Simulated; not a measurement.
# O4K4Ag4, PBE: a self-consistent calculation at fixed positions

Program: an electronic-structure code (development build), plane waves with its own PAW datasets. The cell is strained, with displaced atoms. It was generated, and needn't be a real material.

## Input

Lengths are in Å, energies in eV and positions fractional. Keys for the starting density, mixing and convergence are left out.

```yaml
crystal:
  lattice:
    - [-0.084081, -0.066227, 5.31823]
    - [4.75554, -5.132155, 2.642882]
    - [4.805128, 5.097661, -2.795778]
  atoms:
    - { symbol: O, position: [0.001037, 0.296345, 0.295186] }
    - { symbol: O, position: [0.297523, 0.707349, 0.296671] }
    - { symbol: O, position: [0.001102, 0.701533, 0.704827] }
    - { symbol: O, position: [0.707579, 0.291908, 0.70487] }
    - { symbol: K, position: [0.499481, 0.676032, 0.675903] }
    - { symbol: K, position: [0.178296, 0.318866, 0.675113] }
    - { symbol: K, position: [0.501816, 0.320889, 0.31996] }
    - { symbol: K, position: [0.814565, 0.681243, 0.324167] }
    - { symbol: Ag, position: [0.155898, 0.994901, 0.299986] }
    - { symbol: Ag, position: [0.145323, 0.711212, 0.999689] }
    - { symbol: Ag, position: [0.849327, 0.996768, 0.701151] }
    - { symbol: Ag, position: [0.85551, 0.291958, 0.001116] }
kpoints:
  mp_grid: { grid: [4, 3, 3], shift: [0.0, 0.0, 0.5] }
magnetization:
  spin_polarized: false
scf:
  occupations: { method: gaussian, width: 0.0207 }
  lower_state_search: "off"
hamiltonian:
  pseudopotentials: { kind: paw }
  xc: pbe
basis:
  ecutwfc: 420
```

## Result

- Free energy: -38782.6756 eV per cell, -3231.8896 eV per atom (its zero depends on the PAW datasets)
- Energy extrapolated to zero smearing: -38782.6756 eV per cell
- Valence electrons: 136
- k-points at the start of the run: 19
- Spin: not polarised

Electrons near each atom are the smooth valence density's integral over a sphere (radii in Å: O 0.95, K 1.40, Ag 1.40). The spheres may overlap, only waves up to 11 Å⁻¹ are summed, and the values aren't ionic charges.

| Atom | Electrons |
|---|---|
| O 1 | 5.59 |
| O 2 | 5.61 |
| O 3 | 5.60 |
| O 4 | 5.59 |
| K 5 | 7.89 |
| K 6 | 7.90 |
| K 7 | 7.89 |
| K 8 | 7.90 |
| Ag 9 | 18.21 |
| Ag 10 | 18.21 |
| Ag 11 | 18.19 |
| Ag 12 | 18.21 |

Long-wave Fourier components of the smooth valence density, as the integral over the cell of the density times exp(-iG·r), in electrons:

| h k l | d, Å | Re | Im |
|---|---|---|---|
| 0 1 0 | 6.988 | 6.13 | 0.89 |
| 0 0 1 | 6.935 | 3.67 | -0.14 |
| 0 1 -1 | 5.080 | -11.1 | -0.26 |
| 0 1 1 | 4.778 | -10.6 | -0.37 |
| 1 1 -1 | 4.758 | 39.4 | 0.30 |
| 1 0 -1 | 4.709 | 38.8 | -0.72 |
| 1 0 0 | 4.663 | 37.5 | -0.19 |
| 1 1 0 | 4.583 | 37.6 | -0.48 |
| 0 2 0 | 3.494 | -27.6 | 1.67 |
| 1 1 -2 | 3.485 | -8.34 | -0.52 |
| 0 0 2 | 3.468 | -25.1 | -0.12 |
| 1 2 -1 | 3.446 | -8.09 | 1.34 |
| 1 -1 0 | 3.423 | -8.58 | -0.55 |
| 1 0 -2 | 3.414 | -7.69 | 0.24 |

This state isn't known to be the ground state.
